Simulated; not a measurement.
# TlO2Tm, PBE: a self-consistent calculation at fixed positions

Program: an electronic-structure code (development build), plane waves with its own PAW datasets. The cell is disordered. It was generated, and needn't be a real material.

## Input

Lengths are in Å, energies in eV and positions fractional. Keys for the starting density, mixing and convergence are left out.

```yaml
crystal:
  lattice:
    - [3.42298, -0.345787, 0.209057]
    - [2.044133, 4.434797, -0.11986]
    - [0.307296, 0.210942, 3.665321]
  atoms:
    - { symbol: Tl, position: [0.735251, 0.646151, 0.713641] }
    - { symbol: O, position: [0.375357, 0.477746, 0.342151] }
    - { symbol: O, position: [0.46054, 0.316859, 0.911286] }
    - { symbol: Tm, position: [0.083227, 0.082165, 0.365204] }
kpoints:
  mp_grid: { grid: [6, 4, 5], shift: [0.5, 0.5, 0.0] }
magnetization:
  spin_polarized: false
scf:
  occupations: { method: fermi_dirac }
  lower_state_search: "off"
hamiltonian:
  pseudopotentials: { kind: paw }
  xc: pbe
basis:
  ecutwfc: 420
```

## Result

- Free energy: -25487.3089 eV per cell, -6371.8272 eV per atom (its zero depends on the PAW datasets)
- Energy extrapolated to zero smearing: -25487.1360 eV per cell
- Valence electrons: 48
- k-points at the start of the run: 60
- Spin: not polarised

Electrons near each atom are the smooth valence density's integral over a sphere (radii in Å: Tl 1.40, O 0.95, Tm 1.40). The spheres may overlap, only waves up to 11 Å⁻¹ are summed, and the values aren't ionic charges.

| Atom | Electrons |
|---|---|
| Tl 1 | 11.52 |
| O 2 | 5.58 |
| O 3 | 5.57 |
| Tm 4 | 20.97 |

Long-wave Fourier components of the smooth valence density, as its integral over the cell times exp(-iG·r), in electrons:

| h k l | d, Å | Re | Im |
|---|---|---|---|
| 0 1 0 | 4.622 | 3.36 | -7.25 |
| 0 0 1 | 3.649 | -12.0 | -6.44 |
| 1 0 0 | 3.237 | 5.78 | -5.20 |
| 1 1 0 | 3.166 | 6.35 | -10.7 |
| 0 1 1 | 2.891 | -16.5 | -10.5 |
| 0 1 -1 | 2.837 | 2.07 | 12.0 |
| 1 0 1 | 2.586 | -22.8 | -5.44 |
| 1 1 1 | 2.569 | -9.65 | -0.59 |
| 1 -1 0 | 2.326 | 22.6 | -3.34 |
| 0 2 0 | 2.311 | 6.43 | -12.5 |
| 1 0 -1 | 2.285 | 2.27 | 12.6 |
| 1 2 0 | 2.249 | 6.00 | -18.7 |
| 1 1 -1 | 2.246 | 0.60 | 19.3 |
| 1 -1 1 | 2.036 | -3.70 | -9.14 |

This state isn't known to be the ground state.
